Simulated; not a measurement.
# LiYb2F8, PBE: a self-consistent calculation at fixed positions

Program: an electronic-structure code (development build), plane waves with its own PAW datasets. The cell is a crystal's, with a point defect. It was generated, and needn't be a real material.

## Input

Lengths are in Å, energies in eV and positions fractional. Keys for the starting density, mixing and convergence are left out.

```yaml
crystal:
  lattice:
    - [0.023204, 5.264855, -0.074343]
    - [5.111415, 0.023204, -0.18678]
    - [2.759929, 2.720697, -5.491198]
  atoms:
    - { symbol: Li, position: [0.607122, 0.84518, 0.269447] }
    - { symbol: Yb, position: [0.88708, 0.622139, 0.766325] }
    - { symbol: Yb, position: [0.15125, 0.389158, 0.259787] }
    - { symbol: F, position: [0.867207, 0.678742, 0.093767] }
    - { symbol: F, position: [0.175477, 0.034246, 0.582884] }
    - { symbol: F, position: [0.551409, 0.23786, 0.091528] }
    - { symbol: F, position: [0.766107, 0.399665, 0.57644] }
    - { symbol: F, position: [0.119309, 0.330429, 0.902909] }
    - { symbol: F, position: [0.831068, 0.948887, 0.416042] }
    - { symbol: F, position: [0.449423, 0.76268, 0.927019] }
    - { symbol: F, position: [0.257576, 0.653189, 0.408353] }
kpoints:
  mp_grid: { grid: [4, 4, 4], shift: [0.5, 0.5, 0.5] }
magnetization:
  spin_polarized: false
scf:
  occupations: { method: fermi_dirac }
  lower_state_search: "off"
hamiltonian:
  pseudopotentials: { kind: paw }
  xc: pbe
basis:
  ecutwfc: 420
```

## Result

- Free energy: -34273.2613 eV per cell, -3115.7510 eV per atom (its zero depends on the PAW datasets)
- Energy extrapolated to zero smearing: -34272.8674 eV per cell
- Valence electrons: 107
- k-points at the start of the run: 32
- Spin: not polarised

Electrons near each atom are the smooth valence density's integral over a sphere (radii in Å: Li 1.40, Yb 1.40, F 0.96). The spheres may overlap, only waves up to 11 Å⁻¹ are summed, and the values aren't ionic charges.

| Atom | Electrons |
|---|---|
| Li 1 | 4.01 |
| Yb 2 | 22.06 |
| Yb 3 | 21.97 |
| F 4 | 6.70 |
| F 5 | 6.72 |
| F 6 | 6.73 |
| F 7 | 6.64 |
| F 8 | 6.66 |
| F 9 | 6.67 |
| F 10 | 6.68 |
| F 11 | 6.75 |

Long-wave Fourier components of the smooth valence density, as its integral over the cell times exp(-iG·r), in electrons:

| h k l | d, Å | Re | Im |
|---|---|---|---|
| 0 0 1 | 5.348 | 0.10 | -3.51 |
| 1 0 1 | 4.776 | -28.7 | 8.70 |
| 0 1 1 | 4.739 | -25.7 | 0.04 |
| 1 0 0 | 4.671 | 27.7 | -1.56 |
| 0 1 0 | 4.481 | -28.9 | 5.13 |
| 1 1 1 | 3.677 | 3.91 | 1.26 |
| 1 -1 0 | 3.650 | -1.66 | 0.84 |
| 1 1 2 | 3.136 | 32.0 | -11.5 |
| 1 -1 -1 | 3.061 | -32.0 | 1.49 |
| 0 1 2 | 3.027 | 12.0 | -3.94 |
| 1 0 2 | 2.991 | -9.18 | 6.17 |
| 1 -1 1 | 2.970 | 30.0 | -3.85 |
| 1 1 0 | 2.933 | -31.3 | 2.58 |
| 1 0 -1 | 2.914 | 10.3 | -3.37 |

This state isn't known to be the ground state.
